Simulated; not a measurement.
# Ir2Y2F4, r2SCAN: a self-consistent calculation at fixed positions

Program: an electronic-structure code (development build), plane waves with its own PAW datasets. The cell is a known structure type with other elements put in, at an estimated volume. It was generated, and needn't be a real material.

## Input

Lengths are in Å, energies in eV and positions fractional. Keys for the starting density, mixing and convergence are left out.

```yaml
crystal:
  lattice:
    - [1.80758975, 3.13083312, 0.0]
    - [-1.80758975, 3.13083312, 0.0]
    - [0.0, 0.0, 12.49819196]
  atoms:
    - { symbol: Ir, position: [0.3333, 0.3334, 0.25] }
    - { symbol: Ir, position: [0.6666, 0.6667, 0.75] }
    - { symbol: "Y", position: [0.0, 0.0, 0.0] }
    - { symbol: "Y", position: [0.0, 0.0, 0.5] }
    - { symbol: F, position: [0.3333, 0.3334, 0.0816] }
    - { symbol: F, position: [0.6666, 0.6667, 0.5816] }
    - { symbol: F, position: [0.3333, 0.3334, 0.4184] }
    - { symbol: F, position: [0.6667, 0.6667, 0.9184] }
kpoints:
  mp_grid: { grid: [6, 6, 2], shift: [0.0, 0.0, 0.0] }
magnetization:
  spin_polarized: false
scf:
  occupations: { method: fermi_dirac, width: 0.0149 }
  lower_state_search: "off"
hamiltonian:
  pseudopotentials: { kind: paw }
  xc: r2scan
basis:
  ecutwfc: 500
```

## Result

- Free energy: -34854.6895 eV per cell, -4356.8362 eV per atom (its zero depends on the PAW datasets)
- Energy extrapolated to zero smearing: -34854.6819 eV per cell
- Valence electrons: 84
- k-points at the start of the run: 40
- Spin: not polarised

Electrons near each atom are the smooth valence density's integral over a sphere (radii in Å: Ir 1.40, Y 1.40, F 0.96). The spheres may overlap, only waves up to 11 Å⁻¹ are summed, and the values aren't ionic charges.

| Atom | Electrons |
|---|---|
| Ir 1 | 15.60 |
| Ir 2 | 15.60 |
| Y 3 | 8.89 |
| Y 4 | 8.89 |
| F 5 | 6.80 |
| F 6 | 6.80 |
| F 7 | 6.80 |
| F 8 | 6.80 |

Long-wave Fourier components of the smooth valence density, as its integral over the cell times exp(-iG·r), in electrons:

| h k l | d, Å | Re | Im |
|---|---|---|---|
| 0 0 2 | 6.249 | 0.96 | 0.00 |
| 0 1 0 | 3.131 | -10.3 | 0.01 |
| 1 0 0 | 3.131 | -10.3 | 0.00 |
| 1 1 0 | 3.131 | -10.3 | 0.00 |
| 0 0 4 | 3.124 | 22.2 | 0.00 |
| 0 1 1 | 3.037 | -26.5 | 0.01 |
| 0 1 -1 | 3.037 | 26.5 | -0.01 |
| 1 0 1 | 3.037 | -26.5 | -0.01 |
| 1 0 -1 | 3.037 | 26.5 | 0.01 |
| 1 1 1 | 3.037 | 26.5 | 0.00 |
| 1 1 -1 | 3.037 | -26.5 | 0.00 |
| 0 1 2 | 2.799 | 13.4 | 0.00 |
| 0 1 -2 | 2.799 | 13.4 | 0.00 |
| 1 0 2 | 2.799 | 13.4 | 0.00 |

This state isn't known to be the ground state.
